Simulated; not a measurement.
# Mo2Ni6, r2SCAN: a self-consistent calculation at fixed positions

Program: an electronic-structure code (development build), plane waves with its own PAW datasets. The cell is a known structure type with other elements put in, at an estimated volume. It was generated, and needn't be a real material.

## Input

Lengths are in Å, energies in eV and positions fractional. Keys for the starting density, mixing and convergence are left out.

```yaml
crystal:
  lattice:
    - [5.164412, 0.0, 0.0]
    - [-2.582206, 4.472515, 0.0]
    - [0.0, 0.0, 4.14453]
  atoms:
    - { symbol: Mo, position: [0.3333, 0.6667, 0.25] }
    - { symbol: Mo, position: [0.6666, 0.3333, 0.75] }
    - { symbol: Ni, position: [0.8373, 0.6746, 0.25] }
    - { symbol: Ni, position: [0.1627, 0.8373, 0.75] }
    - { symbol: Ni, position: [0.3254, 0.1627, 0.25] }
    - { symbol: Ni, position: [0.1627, 0.3254, 0.75] }
    - { symbol: Ni, position: [0.8373, 0.1627, 0.25] }
    - { symbol: Ni, position: [0.6746, 0.8373, 0.75] }
kpoints:
  mp_grid: { grid: [4, 4, 4], shift: [0.0, 0.0, 0.0] }
magnetization:
  spin_polarized: false
scf:
  occupations: { method: fermi_dirac }
  lower_state_search: "off"
hamiltonian:
  pseudopotentials: { kind: paw }
  xc: r2scan
basis:
  ecutwfc: 500
```

## Result

- Free energy: -45006.7838 eV per cell, -5625.8480 eV per atom (its zero depends on the PAW datasets)
- Energy extrapolated to zero smearing: -45006.6225 eV per cell
- Valence electrons: 136
- k-points at the start of the run: 21
- Spin: not polarised

Electrons near each atom are the smooth valence density's integral over a sphere (radii in Å: Mo 1.40, Ni 1.38). The spheres may overlap, only waves up to 11 Å⁻¹ are summed, and the values aren't ionic charges.

| Atom | Electrons |
|---|---|
| Mo 1 | 12.82 |
| Mo 2 | 12.82 |
| Ni 3 | 18.06 |
| Ni 4 | 18.06 |
| Ni 5 | 18.06 |
| Ni 6 | 18.06 |
| Ni 7 | 18.06 |
| Ni 8 | 18.06 |

Long-wave Fourier components of the smooth valence density, as the integral over the cell of the density times exp(-iG·r), in electrons:

| h k l | d, Å | Re | Im |
|---|---|---|---|
| 0 1 0 | 4.473 | 7.97 | 0.00 |
| 1 0 0 | 4.473 | 7.96 | 0.00 |
| 1 -1 0 | 4.473 | 7.96 | 0.00 |
| 0 1 1 | 3.040 | -8.97 | 0.00 |
| 0 1 -1 | 3.040 | 8.97 | 0.00 |
| 1 0 1 | 3.040 | 8.97 | 0.00 |
| 1 0 -1 | 3.040 | -8.97 | 0.00 |
| 1 -1 1 | 3.040 | -8.97 | 0.00 |
| 1 -1 -1 | 3.040 | 8.97 | 0.00 |
| 1 1 0 | 2.582 | -12.2 | 0.00 |
| 1 -2 0 | 2.582 | -12.2 | 0.00 |
| 2 -1 0 | 2.582 | -12.2 | 0.01 |
| 0 2 0 | 2.236 | -39.3 | 0.00 |
| 2 0 0 | 2.236 | -39.3 | 0.00 |

This state isn't known to be the ground state. Spin polarisation was switched off, and a magnetic state may lie much lower.
